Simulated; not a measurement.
# Cu4Ag4S4, PBE: a self-consistent calculation at fixed positions

Program: an electronic-structure code (development build), plane waves with its own PAW datasets. The cell is a slab in vacuum. It was generated, and needn't be a real material.

## Input

Lengths are in Å, energies in eV and positions fractional. Keys for the starting density, mixing and convergence are left out.

```yaml
crystal:
  lattice:
    - [4.026499, 0.0, 0.0]
    - [-0.011194, -7.943736, 0.0]
    - [0.0, 0.0, 16.449654]
  atoms:
    - { symbol: Cu, position: [0.043079, 0.743891, 0.075482] }
    - { symbol: Cu, position: [0.021945, 0.254293, 0.019087] }
    - { symbol: Cu, position: [0.480305, 0.724605, 0.265604] }
    - { symbol: Cu, position: [0.505766, 0.254656, 0.230511] }
    - { symbol: Ag, position: [0.059412, 0.481878, 0.233336] }
    - { symbol: Ag, position: [0.990688, 0.01398, 0.27927] }
    - { symbol: Ag, position: [0.495276, 0.996525, 0.036563] }
    - { symbol: Ag, position: [0.505555, 0.492955, 0.086053] }
    - { symbol: S, position: [0.001778, 0.703901, 0.331663] }
    - { symbol: S, position: [0.971003, 0.204186, 0.166241] }
    - { symbol: S, position: [0.4921, 0.748663, 0.146304] }
    - { symbol: S, position: [0.499982, 0.260805, 0.359759] }
kpoints:
  mp_grid: { grid: [5, 3, 1], shift: [0.0, 0.0, 0.0] }
magnetization:
  spin_polarized: false
scf:
  occupations: { method: fermi_dirac, width: 0.0308 }
  lower_state_search: "off"
hamiltonian:
  pseudopotentials: { kind: paw }
  xc: pbe
basis:
  ecutwfc: 420
```

## Result

- Free energy: -60466.5624 eV per cell, -5038.8802 eV per atom (its zero depends on the PAW datasets)
- Energy extrapolated to zero smearing: -60466.5471 eV per cell
- Valence electrons: 176
- k-points at the start of the run: 8
- Spin: not polarised

Electrons near each atom are the smooth valence density's integral over a sphere (radii in Å: Cu 1.40, Ag 1.40, S 1.32). The spheres may overlap, only waves up to 11 Å⁻¹ are summed, and the values aren't ionic charges.

| Atom | Electrons |
|---|---|
| Cu 1 | 18.45 |
| Cu 2 | 18.08 |
| Cu 3 | 19.03 |
| Cu 4 | 18.91 |
| Ag 5 | 18.15 |
| Ag 6 | 17.95 |
| Ag 7 | 17.87 |
| Ag 8 | 18.06 |
| S 9 | 5.34 |
| S 10 | 5.43 |
| S 11 | 5.81 |
| S 12 | 5.10 |

Long-wave Fourier components of the smooth valence density, as its integral over the cell times exp(-iG·r), in electrons:

| h k l | d, Å | Re | Im |
|---|---|---|---|
| 0 0 1 | 16.450 | 68.3 | -118 |
| 0 0 2 | 8.225 | -24.7 | -40.9 |
| 0 1 0 | 7.944 | -4.96 | -4.24 |
| 0 1 1 | 7.153 | 0.10 | 4.73 |
| 0 1 -1 | 7.153 | -4.34 | -13.7 |
| 0 1 2 | 5.714 | 13.9 | 10.3 |
| 0 1 -2 | 5.714 | 6.86 | -18.4 |
| 0 0 3 | 5.483 | 32.8 | 8.24 |
| 0 1 3 | 4.513 | 34.3 | 0.13 |
| 0 1 -3 | 4.513 | 9.96 | -3.93 |
| 0 0 4 | 4.112 | 53.6 | -49.6 |
| 1 0 0 | 4.027 | -1.74 | -12.1 |
| 0 2 0 | 3.972 | -18.5 | -5.44 |
| 1 0 1 | 3.911 | -6.59 | -1.25 |

This state isn't known to be the ground state.
